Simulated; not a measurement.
# Lu4Ba3O9, a composed functional: a self-consistent calculation at fixed positions

Program: an electronic-structure code (development build), plane waves with its own PAW datasets. The cell matches entry 2002320 of the Crystallography Open Database, at 1.036 times its volume per atom.

## Input

Lengths are in Å, energies in eV and positions fractional. Keys for the starting density, mixing and convergence are left out.

```yaml
crystal:
  lattice:
    - [3.050269, 5.283218, 0.0]
    - [-3.050269, 5.283218, 0.0]
    - [0.0, -3.522145, 8.347519]
  atoms:
    - { symbol: Lu, position: [0.4373, 0.4373, 0.3119] }
    - { symbol: Ba, position: [0.0, 0.0, 0.0] }
    - { symbol: Lu, position: [0.868, 0.868, 0.604] }
    - { symbol: Ba, position: [0.1747, 0.1747, 0.5241] }
    - { symbol: Lu, position: [0.7331, 0.7331, 0.1993] }
    - { symbol: Lu, position: [0.3178, 0.3178, 0.9534] }
    - { symbol: Ba, position: [0.5868, 0.5868, 0.7604] }
    - { symbol: O, position: [0.146, 0.032, 0.771] }
    - { symbol: O, position: [0.593, 0.146, 0.771] }
    - { symbol: O, position: [0.032, 0.593, 0.771] }
    - { symbol: O, position: [0.112, 0.592, 0.417] }
    - { symbol: O, position: [0.713, 0.112, 0.417] }
    - { symbol: O, position: [0.592, 0.713, 0.417] }
    - { symbol: O, position: [0.056, 0.476, 0.108] }
    - { symbol: O, position: [0.576, 0.056, 0.108] }
    - { symbol: O, position: [0.476, 0.576, 0.108] }
kpoints:
  mp_grid: { grid: [4, 4, 2], shift: [0.0, 0.0, 0.0] }
magnetization:
  spin_polarized: false
scf:
  occupations: { method: fermi_dirac, width: 0.0496 }
  lower_state_search: "off"
hamiltonian:
  pseudopotentials: { kind: paw }
  xc:
    exchange: { pbe: { weight: 1.0, kappa: 1.049, mu: 0.1763 } }
    correlation: pbe
basis:
  ecutwfc: 420
```

## Result

- Free energy: -81542.5529 eV per cell, -5096.4096 eV per atom (its zero depends on the PAW datasets)
- Energy extrapolated to zero smearing: -81542.5529 eV per cell
- Valence electrons: 184
- k-points at the start of the run: 20
- Spin: not polarised

Electrons near each atom are the smooth valence density's integral over a sphere (radii in Å: Lu 1.40, Ba 1.40, O 0.95). The spheres may overlap, only waves up to 11 Å⁻¹ are summed, and the values aren't ionic charges.

| Atom | Electrons |
|---|---|
| Lu 1 | 23.23 |
| Ba 2 | 7.44 |
| Lu 3 | 23.09 |
| Ba 4 | 7.40 |
| Lu 5 | 23.40 |
| Lu 6 | 23.27 |
| Ba 7 | 7.38 |
| O 8 | 5.64 |
| O 9 | 5.64 |
| O 10 | 5.64 |
| O 11 | 5.66 |
| O 12 | 5.66 |
| O 13 | 5.66 |
| O 14 | 5.74 |
| O 15 | 5.74 |
| O 16 | 5.74 |

Long-wave Fourier components of the smooth valence density, as its integral over the cell times exp(-iG·r), in electrons:

| h k l | d, Å | Re | Im |
|---|---|---|---|
| 0 0 1 | 8.348 | 3.64 | -15.5 |
| 0 1 0 | 5.169 | -15.2 | 9.12 |
| 1 1 -1 | 5.169 | -15.2 | -9.12 |
| 1 0 0 | 5.169 | -15.2 | 9.12 |
| 0 1 -1 | 4.868 | -22.8 | -49.7 |
| 1 0 -1 | 4.868 | -22.8 | -49.7 |
| 1 1 0 | 4.868 | -22.8 | 49.7 |
| 0 0 2 | 4.174 | -7.10 | -4.61 |
| 0 1 1 | 4.038 | -0.91 | 9.09 |
| 1 1 -2 | 4.038 | -0.91 | -9.09 |
| 1 0 1 | 4.038 | -0.91 | 9.09 |
| 0 1 -2 | 3.635 | -18.3 | 1.86 |
| 1 0 -2 | 3.635 | -18.3 | 1.86 |
| 1 1 1 | 3.635 | -18.3 | -1.86 |

This state isn't known to be the ground state.
